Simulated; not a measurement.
# Au6In2, a composed functional: a self-consistent calculation at fixed positions

Program: an electronic-structure code (development build), plane waves with its own PAW datasets. The cell matches entry 1510500 of the Crystallography Open Database, at 0.998 times its volume per atom.

## Input

Lengths are in Å, energies in eV and positions fractional. Keys for the starting density, mixing and convergence are left out.

```yaml
crystal:
  lattice:
    - [5.860962, 0.0, 0.0]
    - [0.0, 4.743541, 0.0]
    - [0.0, 0.0, 5.165322]
  atoms:
    - { symbol: Au, position: [0.0, 0.5, 0.67] }
    - { symbol: Au, position: [0.5, 0.0, 0.33] }
    - { symbol: In, position: [0.0, 0.0, 0.33] }
    - { symbol: In, position: [0.5, 0.5, 0.67] }
    - { symbol: Au, position: [0.25, 0.0, 0.833] }
    - { symbol: Au, position: [0.75, 0.0, 0.833] }
    - { symbol: Au, position: [0.75, 0.5, 0.167] }
    - { symbol: Au, position: [0.25, 0.5, 0.167] }
kpoints:
  mp_grid: { grid: [3, 4, 4], shift: [0.0, 0.0, 0.0] }
magnetization:
  spin_polarized: false
scf:
  occupations: { method: tetrahedron }
  lower_state_search: "off"
hamiltonian:
  pseudopotentials: { kind: paw }
  xc: { exchange: { rpbe: 0.1, rpw86: 0.9 }, correlation: pbe }
basis:
  ecutwfc: 420
```

## Result

- Free energy: -90618.7160 eV per cell, -11327.3395 eV per atom (its zero depends on the PAW datasets)
- Valence electrons: 140
- k-points at the start of the run: 18
- Spin: not polarised

Electrons near each atom are the smooth valence density's integral over a sphere (radii in Å: Au 1.40, In 1.40). The spheres may overlap, only waves up to 11 Å⁻¹ are summed, and the values aren't ionic charges.

| Atom | Electrons |
|---|---|
| Au 1 | 17.88 |
| Au 2 | 17.88 |
| In 3 | 11.51 |
| In 4 | 11.51 |
| Au 5 | 17.89 |
| Au 6 | 17.89 |
| Au 7 | 17.89 |
| Au 8 | 17.89 |

Long-wave Fourier components of the smooth valence density, as its integral over the cell times exp(-iG·r), in electrons:

| h k l | d, Å | Re | Im |
|---|---|---|---|
| 0 0 1 | 5.165 | 6.31 | 0.00 |
| 1 0 1 | 3.875 | 0.00 | 8.68 |
| 1 0 -1 | 3.875 | 0.00 | -8.68 |
| 1 1 0 | 3.687 | -9.68 | 0.00 |
| 1 -1 0 | 3.687 | -9.68 | 0.00 |
| 0 1 1 | 3.494 | 0.00 | 7.75 |
| 0 1 -1 | 3.494 | 0.00 | -7.75 |
| 1 1 1 | 3.001 | 4.04 | 0.00 |
| 1 1 -1 | 3.001 | 4.04 | 0.00 |
| 1 -1 1 | 3.001 | 4.04 | 0.00 |
| 1 -1 -1 | 3.001 | 4.04 | 0.00 |
| 2 0 0 | 2.930 | -8.17 | 0.00 |
| 0 0 2 | 2.583 | -38.0 | 0.00 |
| 2 0 1 | 2.549 | -35.5 | 0.00 |

This state isn't known to be the ground state.
